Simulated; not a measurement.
# Mn2Sb2In5CoHo, RPBE: a self-consistent calculation at fixed positions

Program: an electronic-structure code (development build), plane waves with its own PAW datasets. The cell is a stack of two films. It was generated, and needn't be a real material.

## Input

Lengths are in Å, energies in eV and positions fractional. Keys for the starting density, mixing and convergence are left out.

```yaml
crystal:
  lattice:
    - [4.182172, -0.092313, 0.155448]
    - [-0.110036, 5.155633, -0.039518]
    - [0.421593, -0.089916, 12.368945]
  atoms:
    - { symbol: Mn, position: [0.376027, 0.053526, 0.082102], spin: 4.5 }
    - { symbol: Mn, position: [0.395727, 0.608212, 0.047764], spin: -4.5 }
    - { symbol: Sb, position: [0.833583, 0.316917, 0.14557] }
    - { symbol: Sb, position: [0.365682, 0.880268, 0.254685] }
    - { symbol: In, position: [0.817287, 0.757947, 0.667259] }
    - { symbol: In, position: [0.296718, 0.246242, 0.634124] }
    - { symbol: In, position: [0.78012, 0.72736, 0.87368] }
    - { symbol: In, position: [0.298146, 0.254694, 0.855783] }
    - { symbol: Co, position: [0.821218, 0.251288, 0.740869], spin: 3.0 }
    - { symbol: In, position: [0.304929, 0.75587, 0.462156] }
    - { symbol: Ho, position: [0.756948, 0.269379, 0.440765], spin: -4.0 }
kpoints:
  mp_grid: { grid: [4, 4, 2], shift: [0.5, 0.0, 0.5] }
magnetization:
  spin_polarized: true
scf:
  occupations: { method: fermi_dirac }
hamiltonian:
  pseudopotentials: { kind: paw }
  xc: rpbe
basis:
  ecutwfc: 420
```

## Result

- Free energy: -65283.4262 eV per cell, -5934.8569 eV per atom (its zero depends on the PAW datasets)
- Energy extrapolated to zero smearing: -65283.2568 eV per cell
- Valence electrons: 163
- k-points at the start of the run: 16
- Spin: collinear
- Total spin moment of the cell: about -4.0 μB

Electrons near each atom are the smooth valence density's integral over a sphere (radii in Å: Mn 1.40, Sb 1.40, In 1.40, Co 1.39, Ho 1.40). The spheres may overlap, only waves up to 11 Å⁻¹ are summed, and the values aren't ionic charges. The spin moments are the program's own, from other spheres that don't overlap.

| Atom | Electrons | Spin moment, μB |
|---|---|---|
| Mn 1 | 14.65 | 2.75 |
| Mn 2 | 14.23 | -3.31 |
| Sb 3 | 13.18 | -0.03 |
| Sb 4 | 13.24 | -0.03 |
| In 5 | 11.53 | 0.00 |
| In 6 | 11.71 | 0.00 |
| In 7 | 11.50 | 0.02 |
| In 8 | 11.57 | 0.00 |
| Co 9 | 16.86 | 0.15 |
| In 10 | 11.55 | 0.00 |
| Ho 11 | 18.83 | -3.41 |

Long-wave Fourier components of the smooth valence density, as its integral over the cell times exp(-iG·r), in electrons:

| h k l | d, Å | Re | Im |
|---|---|---|---|
| 0 0 1 | 12.344 | 5.03 | 7.84 |
| 0 0 2 | 6.172 | 0.00 | -14.0 |
| 0 1 0 | 5.152 | 3.24 | -21.3 |
| 0 1 -1 | 4.776 | -12.9 | 14.4 |
| 0 1 1 | 4.733 | 8.54 | -1.47 |
| 1 0 0 | 4.172 | -16.3 | 5.48 |
| 0 0 3 | 4.115 | -11.5 | -33.9 |
| 1 0 1 | 4.040 | -28.0 | 4.41 |
| 0 1 -2 | 3.980 | -3.93 | 11.7 |
| 0 1 2 | 3.931 | -15.5 | 5.52 |
| 1 0 -1 | 3.870 | 4.88 | -29.2 |
| 1 0 2 | 3.575 | -24.0 | -10.5 |
| 1 0 -2 | 3.348 | -6.30 | -17.5 |
| 1 -1 0 | 3.312 | -24.4 | -2.48 |

This state isn't known to be the ground state. An open f shell has many self-consistent states, and a run often ends in a higher one.
